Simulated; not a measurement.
# Cu5Gd, a composed functional: a self-consistent calculation at fixed positions

Program: an electronic-structure code (development build), plane waves with its own PAW datasets. The cell matches entry 1524183 of the Crystallography Open Database, at 0.992 times its volume per atom.

## Input

Lengths are in Å, energies in eV and positions fractional. Keys for the starting density, mixing and convergence are left out.

```yaml
crystal:
  lattice:
    - [2.511559, 4.350143, 0.0]
    - [-2.511559, 4.350143, 0.0]
    - [0.0, 0.0, 4.091506]
  atoms:
    - { symbol: Cu, position: [0.3333, 0.3334, 0.0], spin: 1.0 }
    - { symbol: Cu, position: [0.6666, 0.6667, 0.0], spin: 1.0 }
    - { symbol: Cu, position: [0.5, 0.5, 0.5], spin: 1.0 }
    - { symbol: Cu, position: [0.5, 0.0, 0.5], spin: 1.0 }
    - { symbol: Cu, position: [0.0, 0.5, 0.5], spin: 1.0 }
    - { symbol: Gd, position: [0.0, 0.0, 0.0], spin: 7.0 }
kpoints:
  mp_grid: { grid: [3, 3, 3], shift: [0, 0, 0] }
magnetization:
  spin_polarized: true
scf:
  occupations: { method: fermi_dirac }
hamiltonian:
  pseudopotentials: { kind: paw }
  xc: { preset: r2scan0, exx: 0.182 }
basis:
  ecutwfc: 500
```

## Result

The hybrid ran on the mesh above. Its free energy and density were then corrected to a 4×4×5 mesh, by adding the change that an r2SCAN run showed between the two meshes.

- Free energy: -42493.5303 eV per cell, -7082.2551 eV per atom (its zero depends on the PAW datasets)
- Valence electrons: 113
- k-points at the start of the run: 8
- Spin: collinear
- Total spin moment of the cell: about 8.2 μB

Electrons near each atom are the smooth valence density's integral over a sphere (radii in Å: Cu 1.40, Gd 1.40). The spheres may overlap, only waves up to 11 Å⁻¹ are summed, and the values aren't ionic charges. The spin moments are the program's own, from other spheres that don't overlap.

| Atom | Electrons | Spin moment, μB |
|---|---|---|
| Cu 1 | 18.78 | 0.04 |
| Cu 2 | 18.78 | 0.04 |
| Cu 3 | 18.83 | 0.10 |
| Cu 4 | 18.83 | 0.10 |
| Cu 5 | 18.83 | 0.10 |
| Gd 6 | 15.64 | 7.21 |

Long-wave Fourier components of the smooth valence density, as its integral over the cell times exp(-iG·r), in electrons:

| h k l | d, Å | Re | Im |
|---|---|---|---|
| 0 1 0 | 4.350 | -20.0 | 0.01 |
| 1 0 0 | 4.350 | -20.0 | -0.01 |
| 1 1 0 | 4.350 | -20.0 | 0.00 |
| 0 0 1 | 4.091 | -3.43 | 0.00 |
| 0 1 1 | 2.980 | 10.3 | 0.00 |
| 0 1 -1 | 2.980 | 10.3 | 0.00 |
| 1 0 1 | 2.980 | 10.3 | 0.00 |
| 1 0 -1 | 2.980 | 10.3 | 0.00 |
| 1 1 1 | 2.980 | 10.3 | 0.00 |
| 1 1 -1 | 2.980 | 10.3 | 0.00 |
| 1 -1 0 | 2.512 | 22.0 | 0.02 |
| 1 2 0 | 2.512 | 22.0 | -0.01 |
| 2 1 0 | 2.512 | 22.0 | 0.01 |
| 0 2 0 | 2.175 | 31.6 | 0.01 |

This state isn't known to be the ground state.
